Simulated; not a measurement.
# Au3Tl3Y3, r2SCAN0: a self-consistent calculation at fixed positions

Program: an electronic-structure code (development build), plane waves with its own PAW datasets. The cell is a known structure type with other elements put in, then strained and with its atoms displaced. It was generated, and needn't be a real material.

## Input

Lengths are in Å, energies in eV and positions fractional. Keys for the starting density, mixing and convergence are left out.

```yaml
crystal:
  lattice:
    - [3.779784, 6.907517, -0.075926]
    - [-3.875156, 6.962579, -0.098039]
    - [0.010705, -0.048625, 3.797783]
  atoms:
    - { symbol: Au, position: [0.00947, 0.940284, 0.434375] }
    - { symbol: Tl, position: [0.234327, 0.782679, 0.966486] }
    - { symbol: Tl, position: [0.814593, 0.955597, 0.960026] }
    - { symbol: Tl, position: [0.010407, 0.260838, 0.02374] }
    - { symbol: Au, position: [0.370137, 0.262166, 0.954941] }
    - { symbol: Au, position: [0.734668, 0.642662, 0.025528] }
    - { symbol: "Y", position: [0.608442, 0.432522, 0.537194] }
    - { symbol: "Y", position: [0.379111, 0.995374, 0.486096] }
    - { symbol: "Y", position: [0.022924, 0.55116, 0.492122] }
kpoints:
  mp_grid: { grid: [2, 2, 3], shift: [0, 0, 0] }
magnetization:
  spin_polarized: false
scf:
  occupations: { method: cold, width: 0.0773 }
hamiltonian:
  pseudopotentials: { kind: paw }
  xc: r2scan0
basis:
  ecutwfc: 500
```

## Result

The hybrid ran on the mesh above. Its free energy and density were then corrected to a 3×3×5 mesh, by adding the change that an r2SCAN run showed between the two meshes.

- Free energy: -85427.9172 eV per cell, -9491.9908 eV per atom (its zero depends on the PAW datasets)
- Valence electrons: 129
- k-points at the start of the run: 8
- Spin: not polarised

Electrons near each atom are the smooth valence density's integral over a sphere (radii in Å: Au 1.40, Tl 1.40, Y 1.40). The spheres may overlap, only waves up to 11 Å⁻¹ are summed, and the values aren't ionic charges.

| Atom | Electrons |
|---|---|
| Au 1 | 18.62 |
| Tl 2 | 11.80 |
| Tl 3 | 11.79 |
| Tl 4 | 11.59 |
| Au 5 | 17.99 |
| Au 6 | 18.13 |
| Y 7 | 8.69 |
| Y 8 | 8.84 |
| Y 9 | 8.93 |

Long-wave Fourier components of the smooth valence density, as its integral over the cell times exp(-iG·r), in electrons:

| h k l | d, Å | Re | Im |
|---|---|---|---|
| 1 1 0 | 6.933 | -2.33 | 0.15 |
| 0 1 0 | 6.741 | 8.43 | 4.86 |
| 1 0 0 | 6.662 | 15.8 | 0.09 |
| 1 2 0 | 3.981 | 22.8 | 24.3 |
| 2 1 0 | 3.932 | 20.0 | -2.86 |
| 1 -1 0 | 3.827 | 24.2 | -21.1 |
| 0 0 1 | 3.797 | 20.2 | -0.62 |
| 2 2 0 | 3.466 | 10.8 | 8.46 |
| 0 2 0 | 3.370 | -0.11 | 7.50 |
| 1 1 -1 | 3.366 | -12.0 | 0.55 |
| 0 1 -1 | 3.333 | -11.2 | -1.52 |
| 2 0 0 | 3.331 | 1.05 | 10.5 |
| 1 0 -1 | 3.309 | -10.2 | 13.0 |
| 1 1 1 | 3.295 | -22.3 | -3.27 |

This state isn't known to be the ground state.
